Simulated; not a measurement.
# Mn2H6Eu2, PBE: a self-consistent calculation at fixed positions

Program: an electronic-structure code (development build), plane waves with its own PAW datasets. The cell is a known structure type with other elements put in, at an estimated volume. It was generated, and needn't be a real material.

## Input

Lengths are in Å, energies in eV and positions fractional. Keys for the starting density, mixing and convergence are left out.

```yaml
crystal:
  lattice:
    - [3.73531153, 0.0, 0.0]
    - [0.0, 7.47062306, 0.0]
    - [0.0, 0.0, 3.73531153]
  atoms:
    - { symbol: Mn, position: [0.0, 0.0, 0.0], spin: 4.5 }
    - { symbol: Mn, position: [0.0, 0.5, 0.0], spin: -4.5 }
    - { symbol: H, position: [0.5, 0.0, 0.0] }
    - { symbol: H, position: [0.5, 0.5, 0.0] }
    - { symbol: H, position: [0.0, 0.25, 0.0] }
    - { symbol: H, position: [0.0, 0.75, 0.0] }
    - { symbol: H, position: [0.0, 0.0, 0.5] }
    - { symbol: H, position: [0.0, 0.5, 0.5] }
    - { symbol: Eu, position: [0.5, 0.25, 0.5], spin: 7.0 }
    - { symbol: Eu, position: [0.5, 0.75, 0.5], spin: -7.0 }
kpoints:
  mp_grid: { grid: [5, 3, 5], shift: [0.5, 0.0, 0.5] }
magnetization:
  spin_polarized: true
scf:
  occupations: { method: fermi_dirac }
hamiltonian:
  pseudopotentials: { kind: paw }
  xc: pbe
basis:
  ecutwfc: 420
```

## Result

- Free energy: -25428.8474 eV per cell, -2542.8847 eV per atom (its zero depends on the PAW datasets)
- Energy extrapolated to zero smearing: -25428.7354 eV per cell
- Valence electrons: 70
- k-points at the start of the run: 12
- Spin: collinear
- Total spin moment of the cell: about -7.9 μB

Electrons near each atom are the smooth valence density's integral over a sphere (radii in Å: Mn 1.40, H 0.66, Eu 1.40). The spheres may overlap, only waves up to 11 Å⁻¹ are summed, and the values aren't ionic charges. The spin moments are the program's own, from other spheres that don't overlap.

| Atom | Electrons | Spin moment, μB |
|---|---|---|
| Mn 1 | 14.55 | 2.40 |
| Mn 2 | 14.55 | 2.40 |
| H 3 | 0.67 | 0.01 |
| H 4 | 0.67 | 0.01 |
| H 5 | 0.66 | 0.01 |
| H 6 | 0.66 | 0.01 |
| H 7 | 0.67 | 0.01 |
| H 8 | 0.67 | 0.01 |
| Eu 9 | 14.83 | -6.59 |
| Eu 10 | 14.83 | -6.59 |

Long-wave Fourier components of the smooth valence density, as its integral over the cell times exp(-iG·r), in electrons:

| h k l | d, Å | Re | Im |
|---|---|---|---|
| 0 0 1 | 3.735 | 2.01 | 0.00 |
| 0 2 0 | 3.735 | 2.03 | 0.00 |
| 1 0 0 | 3.735 | 2.01 | 0.00 |
| 0 2 1 | 2.641 | 35.0 | 0.00 |
| 0 2 -1 | 2.641 | 35.0 | 0.00 |
| 1 0 1 | 2.641 | 35.0 | 0.00 |
| 1 0 -1 | 2.641 | 35.0 | 0.00 |
| 1 2 0 | 2.641 | 35.0 | 0.00 |
| 1 -2 0 | 2.641 | 35.0 | 0.00 |
| 1 2 1 | 2.157 | -0.25 | 0.00 |
| 1 2 -1 | 2.157 | -0.25 | 0.00 |
| 1 -2 1 | 2.157 | -0.25 | 0.00 |
| 1 -2 -1 | 2.157 | -0.25 | 0.00 |
| 0 0 2 | 1.868 | 26.9 | 0.00 |

This state isn't known to be the ground state.
